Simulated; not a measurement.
# HoRhTe6, r2SCAN: a self-consistent calculation at fixed positions

Program: an electronic-structure code (development build), plane waves with its own PAW datasets. The cell is a known structure type with other elements put in, then strained and with its atoms displaced. It was generated, and needn't be a real material.

## Input

Lengths are in Å, energies in eV and positions fractional. Keys for the starting density, mixing and convergence are left out.

```yaml
crystal:
  lattice:
    - [3.395118, 5.9319, 0.06]
    - [-3.484482, 5.983494, 0.065848]
    - [0.024522, -3.906385, 6.214079]
  atoms:
    - { symbol: Ho, position: [0.493346, 0.529432, 0.525208] }
    - { symbol: Rh, position: [0.033153, 0.033974, 0.031076] }
    - { symbol: Te, position: [0.218179, 0.888252, 0.758199] }
    - { symbol: Te, position: [0.632026, 0.213976, 0.771436] }
    - { symbol: Te, position: [0.87382, 0.649877, 0.773893] }
    - { symbol: Te, position: [0.729692, 0.090925, 0.228273] }
    - { symbol: Te, position: [0.376481, 0.766862, 0.225079] }
    - { symbol: Te, position: [0.130998, 0.338904, 0.222911] }
kpoints:
  mp_grid: { grid: [3, 3, 3], shift: [0.0, 0.0, 0.0] }
magnetization:
  spin_polarized: false
scf:
  occupations: { method: fermi_dirac, width: 0.1016 }
  lower_state_search: standard
hamiltonian:
  pseudopotentials: { kind: paw }
  xc: r2scan
basis:
  ecutwfc: 500
```

## Result

- Free energy: -59711.2715 eV per cell, -7463.9089 eV per atom (its zero depends on the PAW datasets)
- Energy extrapolated to zero smearing: -59711.0211 eV per cell
- Valence electrons: 134
- k-points at the start of the run: 14
- Spin: not polarised

Electrons near each atom are the smooth valence density's integral over a sphere (radii in Å: Ho 1.40, Rh 1.40, Te 1.40). The spheres may overlap, only waves up to 11 Å⁻¹ are summed, and the values aren't ionic charges.

| Atom | Electrons |
|---|---|
| Ho 1 | 19.17 |
| Rh 2 | 16.96 |
| Te 3 | 14.23 |
| Te 4 | 14.04 |
| Te 5 | 14.07 |
| Te 6 | 13.98 |
| Te 7 | 14.14 |
| Te 8 | 14.36 |

Long-wave Fourier components of the smooth valence density, as its integral over the cell times exp(-iG·r), in electrons:

| h k l | d, Å | Re | Im |
|---|---|---|---|
| 0 0 1 | 6.255 | 7.55 | 0.23 |
| 0 1 0 | 5.731 | 7.61 | 1.42 |
| 1 0 0 | 5.660 | -2.82 | -3.40 |
| 1 1 -1 | 5.643 | 1.15 | -6.57 |
| 1 1 0 | 5.077 | 35.8 | -4.73 |
| 0 1 -1 | 5.026 | 42.9 | -1.01 |
| 1 0 -1 | 4.985 | 42.6 | -0.93 |
| 0 1 1 | 3.716 | 16.5 | -10.7 |
| 1 0 1 | 3.693 | 16.9 | -1.84 |
| 1 1 -2 | 3.648 | 25.1 | -0.19 |
| 1 2 -1 | 3.462 | -2.09 | -9.84 |
| 1 -1 0 | 3.439 | 1.81 | 3.50 |
| 2 1 -1 | 3.417 | -9.16 | -9.23 |
| 1 1 1 | 3.206 | -8.70 | 1.21 |

This state isn't known to be the ground state.
